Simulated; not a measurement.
# Li2P2H4F4, PBE: a self-consistent calculation at fixed positions

Program: an electronic-structure code (development build), plane waves with its own PAW datasets. The cell is a known structure type with other elements put in, then strained and with its atoms displaced. It was generated, and needn't be a real material.

## Input

Lengths are in Å, energies in eV and positions fractional. Keys for the starting density, mixing and convergence are left out.

```yaml
crystal:
  lattice:
    - [-0.11875, 5.48631, 0.037443]
    - [4.897922, -2.847754, -0.121991]
    - [2.257672, -0.089651, -6.39747]
  atoms:
    - { symbol: Li, position: [0.257527, 0.011535, 0.993729] }
    - { symbol: Li, position: [0.75315, 0.00272, 0.994335] }
    - { symbol: P, position: [0.804176, 0.608441, 0.740645] }
    - { symbol: P, position: [0.186208, 0.375637, 0.26644] }
    - { symbol: H, position: [0.662137, 0.687153, 0.576822] }
    - { symbol: H, position: [0.969737, 0.302706, 0.416875] }
    - { symbol: H, position: [0.338507, 0.323252, 0.408909] }
    - { symbol: H, position: [0.035125, 0.694999, 0.58231] }
    - { symbol: F, position: [0.914852, 0.844632, 0.858707] }
    - { symbol: F, position: [0.084791, 0.166482, 0.153941] }
    - { symbol: F, position: [0.635776, 0.298743, 0.846341] }
    - { symbol: F, position: [0.373777, 0.713503, 0.151284] }
kpoints:
  mp_grid: { grid: [4, 4, 3], shift: [0.5, 0.0, 0.0] }
magnetization:
  spin_polarized: false
scf:
  occupations: { method: fermi_dirac }
  lower_state_search: "off"
hamiltonian:
  pseudopotentials: { kind: paw }
  xc: pbe
basis:
  ecutwfc: 420
```

## Result

- Free energy: -5210.5943 eV per cell, -434.2162 eV per atom (its zero depends on the PAW datasets)
- Energy extrapolated to zero smearing: -5210.5480 eV per cell
- Valence electrons: 48
- k-points at the start of the run: 24
- Spin: not polarised

Electrons near each atom are the smooth valence density's integral over a sphere (radii in Å: Li 1.40, P 1.39, H 0.66, F 0.96). The spheres may overlap, only waves up to 11 Å⁻¹ are summed, and the values aren't ionic charges.

| Atom | Electrons |
|---|---|
| Li 1 | 3.19 |
| Li 2 | 3.23 |
| P 3 | 8.35 |
| P 4 | 8.49 |
| H 5 | 0.74 |
| H 6 | 0.77 |
| H 7 | 0.83 |
| H 8 | 0.72 |
| F 9 | 6.84 |
| F 10 | 6.94 |
| F 11 | 7.00 |
| F 12 | 6.89 |

Long-wave Fourier components of the smooth valence density, as its integral over the cell times exp(-iG·r), in electrons:

| h k l | d, Å | Re | Im |
|---|---|---|---|
| 0 0 1 | 6.348 | 16.6 | -0.13 |
| 1 -1 0 | 4.766 | 7.63 | 0.38 |
| 1 0 0 | 4.616 | 5.35 | 0.33 |
| 0 1 0 | 4.526 | 1.79 | -0.37 |
| 0 1 1 | 4.513 | 3.52 | 0.02 |
| 1 -1 -1 | 4.231 | -16.8 | 0.06 |
| 1 0 1 | 4.076 | -16.9 | 0.27 |
| 1 -1 1 | 3.496 | 18.6 | -0.16 |
| 1 0 -1 | 3.465 | 16.5 | 0.46 |
| 0 1 -1 | 3.192 | 9.34 | 0.38 |
| 0 1 2 | 3.178 | 9.08 | 1.16 |
| 0 0 2 | 3.174 | -5.34 | 0.73 |
| 1 -1 -2 | 2.919 | -13.2 | -0.94 |
| 1 0 2 | 2.850 | -11.9 | 0.78 |

This state isn't known to be the ground state.
